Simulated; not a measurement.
# Hg2Ag2V2O8, r2SCAN: a self-consistent calculation at fixed positions

Program: an electronic-structure code (development build), plane waves with its own PAW datasets. The cell is disordered. It was generated, and needn't be a real material.

## Input

Lengths are in Å, energies in eV and positions fractional. Keys for the starting density, mixing and convergence are left out.

```yaml
crystal:
  lattice:
    - [6.167001, 0.63122, -0.599484]
    - [0.310207, 5.366665, -1.261717]
    - [-1.11284, -0.05004, 6.448181]
  atoms:
    - { symbol: Hg, position: [0.345869, 0.052222, 0.525298] }
    - { symbol: Hg, position: [0.384971, 0.392861, 0.960557] }
    - { symbol: Ag, position: [0.879709, 0.21404, 0.359947] }
    - { symbol: Ag, position: [0.682269, 0.922253, 0.904944] }
    - { symbol: V, position: [0.198645, 0.922488, 0.937856] }
    - { symbol: V, position: [0.678438, 0.732584, 0.301379] }
    - { symbol: O, position: [0.478347, 0.157131, 0.239021] }
    - { symbol: O, position: [0.463063, 0.574562, 0.696454] }
    - { symbol: O, position: [0.01369, 0.30685, 0.77746] }
    - { symbol: O, position: [0.083741, 0.77807, 0.528632] }
    - { symbol: O, position: [0.859349, 0.013634, 0.646917] }
    - { symbol: O, position: [0.891195, 0.500328, 0.016391] }
    - { symbol: O, position: [0.688937, 0.309838, 0.78303] }
    - { symbol: O, position: [0.914509, 0.622313, 0.676582] }
kpoints:
  mp_grid: { grid: [3, 4, 3], shift: [0.0, 0.5, 0.5] }
magnetization:
  spin_polarized: false
scf:
  occupations: { method: fermi_dirac }
  lower_state_search: "off"
hamiltonian:
  pseudopotentials: { kind: paw }
  xc: r2scan
basis:
  ecutwfc: 500
```

## Result

- Free energy: -53212.1281 eV per cell, -3800.8663 eV per atom (its zero depends on the PAW datasets)
- Energy extrapolated to zero smearing: -53211.8819 eV per cell
- Valence electrons: 152
- k-points at the start of the run: 18
- Spin: not polarised

Electrons near each atom are the smooth valence density's integral over a sphere (radii in Å: Hg 1.40, Ag 1.40, V 1.40, O 0.95). The spheres may overlap, only waves up to 11 Å⁻¹ are summed, and the values aren't ionic charges.

| Atom | Electrons |
|---|---|
| Hg 1 | 18.48 |
| Hg 2 | 18.57 |
| Ag 3 | 17.84 |
| Ag 4 | 17.92 |
| V 5 | 11.39 |
| V 6 | 11.43 |
| O 7 | 5.43 |
| O 8 | 5.33 |
| O 9 | 5.35 |
| O 10 | 5.33 |
| O 11 | 5.38 |
| O 12 | 5.30 |
| O 13 | 5.31 |
| O 14 | 5.32 |

Long-wave Fourier components of the smooth valence density, as its integral over the cell times exp(-iG·r), in electrons:

| h k l | d, Å | Re | Im |
|---|---|---|---|
| 0 0 1 | 6.176 | 4.60 | 17.6 |
| 1 0 0 | 5.964 | -9.20 | 10.9 |
| 0 1 0 | 5.319 | 20.4 | -11.9 |
| 1 0 -1 | 4.894 | -22.8 | 0.13 |
| 0 1 -1 | 4.517 | -9.86 | 3.72 |
| 1 1 0 | 4.229 | -7.97 | -1.51 |
| 1 1 -1 | 4.189 | 9.38 | 19.1 |
| 1 0 1 | 3.866 | -4.70 | -0.98 |
| 1 -1 0 | 3.752 | 4.19 | -0.79 |
| 0 1 1 | 3.673 | -19.6 | 2.06 |
| 1 -1 -1 | 3.208 | 9.76 | 5.84 |
| 1 -1 1 | 3.206 | 14.6 | 10.1 |
| 0 0 2 | 3.088 | 13.5 | 27.1 |
| 1 1 1 | 3.054 | -12.2 | 20.9 |

This state isn't known to be the ground state.
